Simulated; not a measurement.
# Co2SmB2, PBE: a self-consistent calculation at fixed positions

Program: an electronic-structure code (development build), plane waves with its own PAW datasets. The cell matches entry 1511006 of the Crystallography Open Database, at 1.032 times its volume per atom.

## Input

Lengths are in Å, energies in eV and positions fractional. Keys for the starting density, mixing and convergence are left out.

```yaml
crystal:
  lattice:
    - [-1.80029772, 1.80029772, 4.86580608]
    - [1.80029772, -1.80029772, 4.86580608]
    - [1.80029772, 1.80029772, -4.86580608]
  atoms:
    - { symbol: Co, position: [0.75, 0.25, 0.5] }
    - { symbol: Co, position: [0.25, 0.75, 0.5] }
    - { symbol: Sm, position: [0.0, 0.0, 0.0] }
    - { symbol: B, position: [0.375, 0.375, 0.0] }
    - { symbol: B, position: [0.625, 0.625, 0.0] }
kpoints:
  mp_grid: { grid: [5, 5, 7], shift: [0.0, 0.0, 0.0] }
magnetization:
  spin_polarized: true
scf:
  occupations: { method: fermi_dirac, width: 0.0262 }
hamiltonian:
  pseudopotentials: { kind: paw }
  xc: pbe
basis:
  ecutwfc: 420
```

## Result

- Free energy: -18809.8734 eV per cell, -3761.9747 eV per atom (its zero depends on the PAW datasets)
- Energy extrapolated to zero smearing: -18809.8648 eV per cell
- Valence electrons: 56
- k-points at the start of the run: 54
- Spin: collinear
- Total spin moment of the cell: about 5.3 μB

Electrons near each atom are the smooth valence density's integral over a sphere (radii in Å: Co 1.39, Sm 1.40, B 1.15). The spheres may overlap, only waves up to 11 Å⁻¹ are summed, and the values aren't ionic charges. The spin moments are the program's own, from other spheres that don't overlap.

| Atom | Electrons | Spin moment, μB |
|---|---|---|
| Co 1 | 17.10 | -0.16 |
| Co 2 | 17.10 | -0.16 |
| Sm 3 | 13.88 | 5.31 |
| B 4 | 2.74 | 0.00 |
| B 5 | 2.74 | 0.00 |

Long-wave Fourier components of the smooth valence density, as its integral over the cell times exp(-iG·r), in electrons:

| h k l | d, Å | Re | Im |
|---|---|---|---|
| 1 1 -1 | 4.866 | -17.8 | 0.00 |
| 0 1 0 | 3.377 | 7.40 | 0.00 |
| 0 1 -1 | 3.377 | 7.40 | 0.00 |
| 1 0 0 | 3.377 | 7.40 | 0.00 |
| 1 0 -1 | 3.377 | 7.40 | 0.00 |
| 0 0 1 | 2.546 | -13.6 | 0.00 |
| 1 -1 0 | 2.546 | -13.6 | 0.00 |
| 2 2 -2 | 2.433 | 27.2 | 0.00 |
| 1 2 -2 | 2.410 | 8.01 | 0.00 |
| 1 2 -1 | 2.410 | 8.01 | 0.00 |
| 2 1 -2 | 2.410 | 8.01 | 0.00 |
| 2 1 -1 | 2.410 | 8.01 | 0.00 |
| 0 2 -1 | 2.256 | 27.2 | 0.00 |
| 1 1 0 | 2.256 | 27.2 | 0.00 |

This state isn't known to be the ground state. An open f shell has many self-consistent states, and a run often ends in a higher one.
